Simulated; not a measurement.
# Mg2In2, PBE: a self-consistent calculation at fixed positions

Program: an electronic-structure code (development build), plane waves with its own PAW datasets. The cell is strained, with displaced atoms. It was generated, and needn't be a real material.

## Input

Lengths are in Å, energies in eV and positions fractional. Keys for the starting density, mixing and convergence are left out.

```yaml
crystal:
  lattice:
    - [4.630447, -0.015506, -0.00508]
    - [-0.015506, 4.671482, 0.074597]
    - [-0.004871, 0.071535, 4.420423]
  atoms:
    - { symbol: Mg, position: [0.965567, 0.499484, 0.487734] }
    - { symbol: Mg, position: [0.504495, 0.028799, 0.495782] }
    - { symbol: In, position: [0.995461, 0.006562, 0.029753] }
    - { symbol: In, position: [0.441933, 0.517934, 0.023268] }
kpoints:
  mp_grid: { grid: [4, 4, 4], shift: [0.5, 0.0, 0.5] }
magnetization:
  spin_polarized: false
scf:
  occupations: { method: fermi_dirac, width: 0.0134 }
  lower_state_search: "off"
hamiltonian:
  pseudopotentials: { kind: paw }
  xc: pbe
basis:
  ecutwfc: 420
```

## Result

- Free energy: -15043.5453 eV per cell, -3760.8863 eV per atom (its zero depends on the PAW datasets)
- Energy extrapolated to zero smearing: -15043.5443 eV per cell
- Valence electrons: 46
- k-points at the start of the run: 32
- Spin: not polarised

Electrons near each atom are the smooth valence density's integral over a sphere (radii in Å: Mg 1.40, In 1.40). The spheres may overlap, only waves up to 11 Å⁻¹ are summed, and the values aren't ionic charges.

| Atom | Electrons |
|---|---|
| Mg 1 | 8.84 |
| Mg 2 | 8.83 |
| In 3 | 11.46 |
| In 4 | 11.46 |

Long-wave Fourier components of the smooth valence density, as the integral over the cell of the density times exp(-iG·r), in electrons:

| h k l | d, Å | Re | Im |
|---|---|---|---|
| 0 1 0 | 4.670 | -0.08 | -0.82 |
| 1 0 0 | 4.630 | 0.47 | -1.26 |
| 0 0 1 | 4.419 | 3.07 | -4.14 |
| 1 -1 0 | 3.299 | 0.98 | 1.66 |
| 1 1 0 | 3.277 | 1.73 | 1.86 |
| 0 1 1 | 3.262 | 0.12 | 1.97 |
| 1 0 -1 | 3.200 | 0.89 | -3.59 |
| 1 0 1 | 3.193 | 0.40 | -5.09 |
| 0 1 -1 | 3.159 | 0.06 | 1.84 |
| 1 -1 -1 | 2.675 | 25.2 | 7.38 |
| 1 1 1 | 2.659 | 26.2 | 0.12 |
| 1 -1 1 | 2.613 | 25.6 | 4.44 |
| 1 1 -1 | 2.606 | 25.4 | 3.06 |
| 0 2 0 | 2.335 | 23.5 | -3.94 |

This state isn't known to be the ground state.
